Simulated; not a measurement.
# SrAuBi, PBE: a self-consistent calculation at fixed positions

Program: an electronic-structure code (development build), plane waves with its own PAW datasets. The cell is a known structure type with other elements put in, at an estimated volume. It was generated, and needn't be a real material.

## Input

Lengths are in Å, energies in eV and positions fractional. Keys for the starting density, mixing and convergence are left out.

```yaml
crystal:
  lattice:
    - [0.0, 3.480781, 3.480781]
    - [3.480781, 0.0, 3.480781]
    - [3.480781, 3.480781, 0.0]
  atoms:
    - { symbol: Sr, position: [0.0, 0.0, 0.0] }
    - { symbol: Au, position: [0.25, 0.25, 0.25] }
    - { symbol: Bi, position: [0.5, 0.5, 0.5] }
kpoints:
  mp_grid: { grid: [5, 5, 5], shift: [0.0, 0.0, 0.0] }
magnetization:
  spin_polarized: false
scf:
  occupations: { method: fermi_dirac }
  lower_state_search: "off"
hamiltonian:
  pseudopotentials: { kind: paw }
  xc: pbe
basis:
  ecutwfc: 420
```

## Result

- Free energy: -29092.0983 eV per cell, -9697.3661 eV per atom (its zero depends on the PAW datasets)
- Energy extrapolated to zero smearing: -29092.0901 eV per cell
- Valence electrons: 44
- k-points at the start of the run: 10
- Spin: not polarised

Electrons near each atom are the smooth valence density's integral over a sphere (radii in Å: Sr 1.40, Au 1.40, Bi 1.40). The spheres may overlap, only waves up to 11 Å⁻¹ are summed, and the values aren't ionic charges.

| Atom | Electrons |
|---|---|
| Sr 1 | 8.14 |
| Au 2 | 17.92 |
| Bi 3 | 12.92 |

Long-wave Fourier components of the smooth valence density, as the integral over the cell of the density times exp(-iG·r), in electrons:

| h k l | d, Å | Re | Im |
|---|---|---|---|
| 0 0 1 | 4.019 | -4.07 | -14.4 |
| 0 1 0 | 4.019 | -4.07 | -14.4 |
| 1 0 0 | 4.019 | -4.07 | -14.4 |
| 1 1 1 | 4.019 | -4.07 | 14.4 |
| 0 1 1 | 3.481 | 1.41 | 0.00 |
| 1 0 1 | 3.481 | 1.41 | 0.00 |
| 1 1 0 | 3.481 | 1.41 | 0.00 |
| 0 1 -1 | 2.461 | 19.1 | 0.00 |
| 1 0 -1 | 2.461 | 19.1 | 0.00 |
| 1 1 2 | 2.461 | 19.1 | 0.00 |
| 1 2 1 | 2.461 | 19.1 | 0.00 |
| 1 -1 0 | 2.461 | 19.1 | 0.00 |
| 2 1 1 | 2.461 | 19.1 | 0.00 |
| 0 1 2 | 2.099 | -2.14 | 7.54 |

This state isn't known to be the ground state.
